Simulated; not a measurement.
# Li2Be2B2O6, PBEsol: a self-consistent calculation at fixed positions

Program: an electronic-structure code (development build), plane waves with its own PAW datasets. The cell matches entry 4337785 of the Crystallography Open Database, at 1.045 times its volume per atom.

## Input

Lengths are in Å, energies in eV and positions fractional. Keys for the starting density, mixing and convergence are left out.

```yaml
crystal:
  lattice:
    - [4.694881, 0.0, 0.0]
    - [2.304196, 4.160298, 0.0]
    - [1.847475, 1.513952, 5.484181]
  atoms:
    - { symbol: Li, position: [0.7419, 0.1288, 0.1632] }
    - { symbol: Li, position: [0.2581, 0.8712, 0.8368] }
    - { symbol: Be, position: [0.3572, 0.7275, 0.3424] }
    - { symbol: Be, position: [0.6428, 0.2725, 0.6576] }
    - { symbol: B, position: [0.0705, 0.403, 0.2692] }
    - { symbol: B, position: [0.9295, 0.597, 0.7308] }
    - { symbol: O, position: [0.1246, 0.688, 0.20826] }
    - { symbol: O, position: [0.8754, 0.312, 0.79174] }
    - { symbol: O, position: [0.3294, 0.0983, 0.2598] }
    - { symbol: O, position: [0.6706, 0.9017, 0.7402] }
    - { symbol: O, position: [0.2565, 0.5768, 0.66029] }
    - { symbol: O, position: [0.7435, 0.4232, 0.33971] }
kpoints:
  mp_grid: { grid: [5, 5, 4], shift: [0.0, 0.0, 0.0] }
magnetization:
  spin_polarized: false
scf:
  occupations: { method: tetrahedron }
  lower_state_search: "off"
hamiltonian:
  pseudopotentials: { kind: paw }
  xc: pbesol
basis:
  ecutwfc: 420
```

## Result

- Free energy: -4272.2025 eV per cell, -356.0169 eV per atom (its zero depends on the PAW datasets)
- Valence electrons: 52
- k-points at the start of the run: 51
- Spin: not polarised

Electrons near each atom are the smooth valence density's integral over a sphere (radii in Å: Li 1.40, Be 1.31, B 1.15, O 0.95). The spheres may overlap, only waves up to 11 Å⁻¹ are summed, and the values aren't ionic charges.

| Atom | Electrons |
|---|---|
| Li 1 | 3.49 |
| Li 2 | 3.49 |
| Be 3 | 4.06 |
| Be 4 | 4.06 |
| B 5 | 5.06 |
| B 6 | 5.06 |
| O 7 | 5.90 |
| O 8 | 5.90 |
| O 9 | 5.92 |
| O 10 | 5.92 |
| O 11 | 5.91 |
| O 12 | 5.91 |

Long-wave Fourier components of the smooth valence density, as its integral over the cell times exp(-iG·r), in electrons:

| h k l | d, Å | Re | Im |
|---|---|---|---|
| 0 0 1 | 5.484 | -3.14 | 0.00 |
| 1 0 0 | 4.055 | 3.62 | 0.00 |
| 0 1 0 | 4.010 | -4.53 | 0.00 |
| 1 1 1 | 3.885 | -1.41 | 0.00 |
| 0 1 1 | 3.747 | 1.37 | 0.00 |
| 1 1 0 | 3.740 | 1.02 | 0.00 |
| 1 0 1 | 3.540 | -3.40 | 0.00 |
| 1 0 -1 | 3.038 | 7.09 | 0.00 |
| 0 1 -1 | 2.891 | 7.93 | 0.00 |
| 1 1 2 | 2.800 | 17.6 | 0.00 |
| 0 0 2 | 2.742 | -23.5 | 0.00 |
| 1 1 -1 | 2.642 | 0.89 | 0.00 |
| 0 1 2 | 2.610 | 4.76 | 0.00 |
| 1 0 2 | 2.460 | -7.58 | 0.00 |

This state isn't known to be the ground state.
